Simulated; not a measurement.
# Cs2La2Zn2Au6, a composed functional: a self-consistent calculation at fixed positions

Program: an electronic-structure code (development build), plane waves with its own PAW datasets. The cell is a known structure type with other elements put in, at an estimated volume. It was generated, and needn't be a real material.

## Input

Lengths are in Å, energies in eV and positions fractional. Keys for the starting density, mixing and convergence are left out.

```yaml
crystal:
  lattice:
    - [4.09902, 0.0, 0.0]
    - [2.04951, -7.808314, 0.0]
    - [0.0, 0.0, -10.849545]
  atoms:
    - { symbol: Cs, position: [0.74432, 0.51136, 0.75] }
    - { symbol: Cs, position: [0.25568, 0.48864, 0.25] }
    - { symbol: La, position: [0.0, 0.0, 0.0] }
    - { symbol: La, position: [0.0, 0.0, 0.5] }
    - { symbol: Zn, position: [0.46003, 0.07994, 0.75] }
    - { symbol: Zn, position: [0.53997, 0.92006, 0.25] }
    - { symbol: Au, position: [0.37728, 0.24544, 0.94361] }
    - { symbol: Au, position: [0.62272, 0.75456, 0.44361] }
    - { symbol: Au, position: [0.62272, 0.75456, 0.05639] }
    - { symbol: Au, position: [0.37728, 0.24544, 0.55639] }
    - { symbol: Au, position: [0.0588, 0.8824, 0.75] }
    - { symbol: Au, position: [0.9412, 0.1176, 0.25] }
kpoints:
  mp_grid: { grid: [5, 3, 2], shift: [0.5, 0.0, 0.0] }
magnetization:
  spin_polarized: false
scf:
  occupations: { method: cold, width: 0.0295 }
  lower_state_search: "off"
hamiltonian:
  pseudopotentials: { kind: paw }
  xc: { exchange: r2scan, correlation: pbe }
basis:
  ecutwfc: 500
```

## Result

- Free energy: -109521.1063 eV per cell, -9126.7589 eV per atom (its zero depends on the PAW datasets)
- Energy extrapolated to zero smearing: -109521.1055 eV per cell
- Valence electrons: 178
- k-points at the start of the run: 16
- Spin: not polarised

Electrons near each atom are the smooth valence density's integral over a sphere (radii in Å: Cs 1.40, La 1.40, Zn 1.40, Au 1.40). The spheres may overlap, only waves up to 11 Å⁻¹ are summed, and the values aren't ionic charges.

| Atom | Electrons |
|---|---|
| Cs 1 | 6.69 |
| Cs 2 | 6.69 |
| La 3 | 8.32 |
| La 4 | 8.32 |
| Zn 5 | 11.49 |
| Zn 6 | 11.49 |
| Au 7 | 17.94 |
| Au 8 | 17.94 |
| Au 9 | 17.94 |
| Au 10 | 17.94 |
| Au 11 | 17.98 |
| Au 12 | 17.98 |

Long-wave Fourier components of the smooth valence density, as its integral over the cell times exp(-iG·r), in electrons:

| h k l | d, Å | Re | Im |
|---|---|---|---|
| 0 1 0 | 7.808 | 51.5 | 0.00 |
| 0 1 1 | 6.338 | 10.2 | 0.00 |
| 0 1 -1 | 6.338 | -10.2 | 0.00 |
| 0 0 2 | 5.425 | -1.17 | 0.00 |
| 0 1 2 | 4.455 | -15.1 | 0.00 |
| 0 1 -2 | 4.455 | -15.1 | 0.00 |
| 1 0 0 | 3.965 | -21.7 | 0.00 |
| 1 1 0 | 3.965 | -21.7 | 0.00 |
| 0 2 0 | 3.904 | -23.5 | 0.00 |
| 1 0 1 | 3.724 | 19.3 | 0.00 |
| 1 0 -1 | 3.724 | -19.3 | 0.00 |
| 1 1 1 | 3.724 | -19.3 | 0.00 |
| 1 1 -1 | 3.724 | 19.3 | 0.00 |
| 0 2 1 | 3.674 | -9.15 | 0.00 |

This state isn't known to be the ground state.
